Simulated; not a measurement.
# Mn2Sb2S4Br2, BLYP: a self-consistent calculation at fixed positions

Program: an electronic-structure code (development build), plane waves with its own PAW datasets. The cell is a slab in vacuum. It was generated, and needn't be a real material.

## Input

Lengths are in Å, energies in eV and positions fractional. Keys for the starting density, mixing and convergence are left out.

```yaml
crystal:
  lattice:
    - [9.707815, 0.0, 0.0]
    - [0.141668, -6.717662, 0.0]
    - [0.0, 0.0, 19.96923561]
  atoms:
    - { symbol: Mn, position: [0.49983, 0.841275, 0.55866588], spin: 4.5 }
    - { symbol: Sb, position: [0.81489, 0.561999, 0.42565475] }
    - { symbol: Sb, position: [0.194076, 0.325398, 0.50551022] }
    - { symbol: S, position: [0.759686, 0.727022, 0.54742631] }
    - { symbol: S, position: [0.23195, 0.984712, 0.57434525] }
    - { symbol: Br, position: [0.42116, 0.698621, 0.44261501] }
    - { symbol: Br, position: [0.570802, 0.184239, 0.49672098] }
    - { symbol: S, position: [0.045599, 0.696534, 0.44115792] }
    - { symbol: S, position: [0.954351, 0.206563, 0.49864268] }
    - { symbol: Mn, position: [0.999293, 0.848297, 0.56151756], spin: 4.5 }
kpoints:
  mp_grid: { grid: [2, 3, 1], shift: [0.5, 0.0, 0.0] }
magnetization:
  spin_polarized: true
scf:
  occupations: { method: fermi_dirac }
hamiltonian:
  pseudopotentials: { kind: paw }
  xc: blyp
efield:
  axis: 3
  dipole_correction: true
basis:
  ecutwfc: 420
```

## Result

- Free energy: -30032.6115 eV per cell, -3003.2612 eV per atom (its zero depends on the PAW datasets)
- Energy extrapolated to zero smearing: -30032.5767 eV per cell
- Valence electrons: 98
- k-points at the start of the run: 3
- Spin: collinear
- Total spin moment of the cell: about 0.1 μB

Electrons near each atom are the smooth valence density's integral over a sphere (radii in Å: Mn 1.40, Sb 1.40, S 1.32, Br 1.40). The spheres may overlap, only waves up to 11 Å⁻¹ are summed, and the values aren't ionic charges. The spin moments are the program's own, from other spheres that don't overlap.

| Atom | Electrons | Spin moment, μB |
|---|---|---|
| Mn 1 | 13.69 | 4.27 |
| Sb 2 | 12.80 | -0.02 |
| Sb 3 | 12.80 | -0.01 |
| S 4 | 5.18 | -0.01 |
| S 5 | 5.18 | 0.02 |
| Br 6 | 6.01 | 0.06 |
| Br 7 | 5.99 | 0.06 |
| S 8 | 5.20 | -0.06 |
| S 9 | 5.13 | -0.01 |
| Mn 10 | 13.83 | -4.07 |

Long-wave Fourier components of the smooth valence density, as its integral over the cell times exp(-iG·r), in electrons:

| h k l | d, Å | Re | Im |
|---|---|---|---|
| 0 0 1 | 19.969 | -91.1 | 4.38 |
| 0 0 2 | 9.985 | 72.4 | -8.43 |
| 1 0 0 | 9.706 | 10.3 | -0.57 |
| 1 0 1 | 8.729 | -4.16 | -0.23 |
| 1 0 -1 | 8.729 | -14.7 | 2.63 |
| 1 0 2 | 6.960 | -1.77 | -0.46 |
| 1 0 -2 | 6.960 | 15.9 | -5.40 |
| 0 1 0 | 6.718 | 1.96 | 21.4 |
| 0 0 3 | 6.656 | -47.0 | 11.8 |
| 0 1 1 | 6.367 | -5.48 | -4.30 |
| 0 1 -1 | 6.367 | 1.72 | -32.0 |
| 1 1 0 | 5.579 | -17.7 | -9.98 |
| 0 1 2 | 5.574 | 8.48 | -14.8 |
| 0 1 -2 | 5.574 | -5.30 | 33.7 |

This state isn't known to be the ground state.
